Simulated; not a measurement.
# ClY2, r2SCAN: a self-consistent calculation at fixed positions

Program: an electronic-structure code (development build), plane waves with its own PAW datasets. The cell is a known structure type with other elements put in, at an estimated volume. It was generated, and needn't be a real material.

## Input

Lengths are in Å, energies in eV and positions fractional. Keys for the starting density, mixing and convergence are left out.

```yaml
crystal:
  lattice:
    - [1.966041, 3.405279, 0.0]
    - [-1.966041, 3.405279, 0.0]
    - [0.0, -2.270186, 6.495544]
  atoms:
    - { symbol: Cl, position: [0.0, 0.0, 0.0] }
    - { symbol: "Y", position: [0.25793, 0.25793, 0.77379] }
    - { symbol: "Y", position: [0.74207, 0.74207, 0.22621] }
kpoints:
  mp_grid: { grid: [5, 5, 3], shift: [0.0, 0.0, 0.5] }
magnetization:
  spin_polarized: false
scf:
  occupations: { method: fermi_dirac, width: 0.0681 }
  lower_state_search: "off"
hamiltonian:
  pseudopotentials: { kind: paw }
  xc: r2scan
basis:
  ecutwfc: 500
```

## Result

- Free energy: -8805.3946 eV per cell, -2935.1315 eV per atom (its zero depends on the PAW datasets)
- Energy extrapolated to zero smearing: -8805.3705 eV per cell
- Valence electrons: 29
- k-points at the start of the run: 24
- Spin: not polarised

Electrons near each atom are the smooth valence density's integral over a sphere (radii in Å: Cl 1.28, Y 1.40). The spheres may overlap, only waves up to 11 Å⁻¹ are summed, and the values aren't ionic charges.

| Atom | Electrons |
|---|---|
| Cl 1 | 6.46 |
| Y 2 | 8.84 |
| Y 3 | 8.84 |

Long-wave Fourier components of the smooth valence density, as its integral over the cell times exp(-iG·r), in electrons:

| h k l | d, Å | Re | Im |
|---|---|---|---|
| 0 0 1 | 6.495 | 8.54 | 0.00 |
| 0 1 0 | 3.354 | 3.24 | 0.00 |
| 1 0 0 | 3.354 | 3.24 | 0.00 |
| 1 1 -1 | 3.354 | 3.23 | 0.00 |
| 0 0 2 | 3.248 | -6.92 | 0.00 |
| 0 1 -1 | 3.215 | -7.30 | 0.00 |
| 1 0 -1 | 3.215 | -7.30 | 0.00 |
| 1 1 0 | 3.215 | -7.30 | 0.00 |
| 0 1 1 | 2.791 | 12.4 | 0.00 |
| 1 0 1 | 2.791 | 12.4 | 0.00 |
| 1 1 -2 | 2.791 | 12.4 | 0.00 |
| 0 1 -2 | 2.564 | 0.48 | 0.00 |
| 1 0 -2 | 2.564 | 0.48 | 0.00 |
| 1 1 1 | 2.564 | 0.48 | 0.00 |

This state isn't known to be the ground state.
